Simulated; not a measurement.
# Pb2ICuF2, PBE: a self-consistent calculation at fixed positions

Program: an electronic-structure code (development build), plane waves with its own PAW datasets. The cell is a crystal's, with a point defect. It was generated, and needn't be a real material.

## Input

Lengths are in Å, energies in eV and positions fractional. Keys for the starting density, mixing and convergence are left out.

```yaml
crystal:
  lattice:
    - [3.877863, -0.008066, -0.013684]
    - [-0.008066, 3.885122, 0.000495]
    - [-0.028418, 0.001027, 8.178823]
  atoms:
    - { symbol: Pb, position: [0.24204, 0.313847, 0.172155] }
    - { symbol: Pb, position: [0.779947, 0.764226, 0.829851] }
    - { symbol: I, position: [0.277569, 0.256799, 0.667422] }
    - { symbol: Cu, position: [0.705643, 0.788173, 0.365576] }
    - { symbol: F, position: [0.750521, 0.218078, 0.986739] }
    - { symbol: F, position: [0.328814, 0.780658, 0.99888] }
kpoints:
  mp_grid: { grid: [5, 5, 3], shift: [0.0, 0.0, 0.5] }
magnetization:
  spin_polarized: false
scf:
  occupations: { method: fermi_dirac }
  lower_state_search: "off"
hamiltonian:
  pseudopotentials: { kind: paw }
  xc: pbe
basis:
  ecutwfc: 420
```

## Result

- Free energy: -39566.3695 eV per cell, -6594.3949 eV per atom (its zero depends on the PAW datasets)
- Energy extrapolated to zero smearing: -39566.3627 eV per cell
- Valence electrons: 78
- k-points at the start of the run: 38
- Spin: not polarised

Electrons near each atom are the smooth valence density's integral over a sphere (radii in Å: Pb 1.40, I 1.40, Cu 1.40, F 0.96). The spheres may overlap, only waves up to 11 Å⁻¹ are summed, and the values aren't ionic charges.

| Atom | Electrons |
|---|---|
| Pb 1 | 11.88 |
| Pb 2 | 12.06 |
| I 3 | 15.21 |
| Cu 4 | 18.11 |
| F 5 | 6.74 |
| F 6 | 6.74 |

Long-wave Fourier components of the smooth valence density, as its integral over the cell times exp(-iG·r), in electrons:

| h k l | d, Å | Re | Im |
|---|---|---|---|
| 0 0 1 | 8.179 | 5.59 | 0.48 |
| 0 0 2 | 4.089 | -6.84 | 6.63 |
| 0 1 0 | 3.885 | 2.86 | 4.11 |
| 1 0 0 | 3.878 | -7.18 | 4.00 |
| 1 0 -1 | 3.513 | -3.55 | -6.10 |
| 0 1 1 | 3.510 | 6.09 | -3.37 |
| 0 1 -1 | 3.509 | -8.30 | -4.42 |
| 1 0 1 | 3.494 | 7.60 | -1.06 |
| 1 0 -2 | 2.824 | 31.9 | 5.52 |
| 0 1 2 | 2.817 | -29.2 | 9.67 |
| 0 1 -2 | 2.816 | 35.3 | -3.54 |
| 1 0 2 | 2.804 | -36.0 | 2.19 |
| 1 -1 0 | 2.750 | 24.2 | 10.6 |
| 1 1 0 | 2.739 | -26.7 | 3.30 |

This state isn't known to be the ground state.
